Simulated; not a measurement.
# Hf2Si2Se2, r2SCAN: a self-consistent calculation at fixed positions

Program: an electronic-structure code (development build), plane waves with its own PAW datasets. The cell matches entry 1538433 of the Crystallography Open Database, at 1.035 times its volume per atom.

## Input

Lengths are in Å, energies in eV and positions fractional. Keys for the starting density, mixing and convergence are left out.

```yaml
crystal:
  lattice:
    - [3.67232, 0.0, 0.0]
    - [0.0, 3.67232, 0.0]
    - [0.0, 0.0, 8.416999]
  atoms:
    - { symbol: Hf, position: [0.0, 0.5, 0.259] }
    - { symbol: Hf, position: [0.5, 0.0, 0.741] }
    - { symbol: Si, position: [0.0, 0.0, 0.0] }
    - { symbol: Si, position: [0.5, 0.5, 0.0] }
    - { symbol: Se, position: [0.0, 0.5, 0.615] }
    - { symbol: Se, position: [0.5, 0.0, 0.385] }
kpoints:
  mp_grid: { grid: [5, 5, 2], shift: [0.5, 0.5, 0.5] }
magnetization:
  spin_polarized: false
scf:
  occupations: { method: gaussian, width: 0.0392 }
  lower_state_search: "off"
hamiltonian:
  pseudopotentials: { kind: paw }
  xc: r2scan
basis:
  ecutwfc: 500
```

## Result

- Free energy: -43706.8900 eV per cell, -7284.4817 eV per atom (its zero depends on the PAW datasets)
- Energy extrapolated to zero smearing: -43706.8900 eV per cell
- Valence electrons: 92
- k-points at the start of the run: 6
- Spin: not polarised

Electrons near each atom are the smooth valence density's integral over a sphere (radii in Å: Hf 1.40, Si 1.40, Se 1.40). The spheres may overlap, only waves up to 11 Å⁻¹ are summed, and the values aren't ionic charges.

| Atom | Electrons |
|---|---|
| Hf 1 | 23.88 |
| Hf 2 | 23.88 |
| Si 3 | 3.47 |
| Si 4 | 3.47 |
| Se 5 | 15.22 |
| Se 6 | 15.22 |

Long-wave Fourier components of the smooth valence density, as its integral over the cell times exp(-iG·r), in electrons:

| h k l | d, Å | Re | Im |
|---|---|---|---|
| 0 0 1 | 8.417 | -18.6 | 0.00 |
| 0 0 2 | 4.208 | -33.7 | 0.00 |
| 0 1 1 | 3.366 | 0.00 | 21.7 |
| 0 1 -1 | 3.366 | 0.00 | -21.7 |
| 1 0 1 | 3.366 | 0.00 | -21.7 |
| 1 0 -1 | 3.366 | 0.00 | 21.7 |
| 0 0 3 | 2.806 | 18.8 | 0.00 |
| 0 1 2 | 2.767 | 0.00 | 16.9 |
| 0 1 -2 | 2.767 | 0.00 | -16.9 |
| 1 0 2 | 2.767 | 0.00 | -16.9 |
| 1 0 -2 | 2.767 | 0.00 | 16.9 |
| 1 1 0 | 2.597 | -49.6 | 0.00 |
| 1 -1 0 | 2.597 | -49.6 | 0.00 |
| 1 1 1 | 2.481 | 17.0 | 0.00 |

This state isn't known to be the ground state.
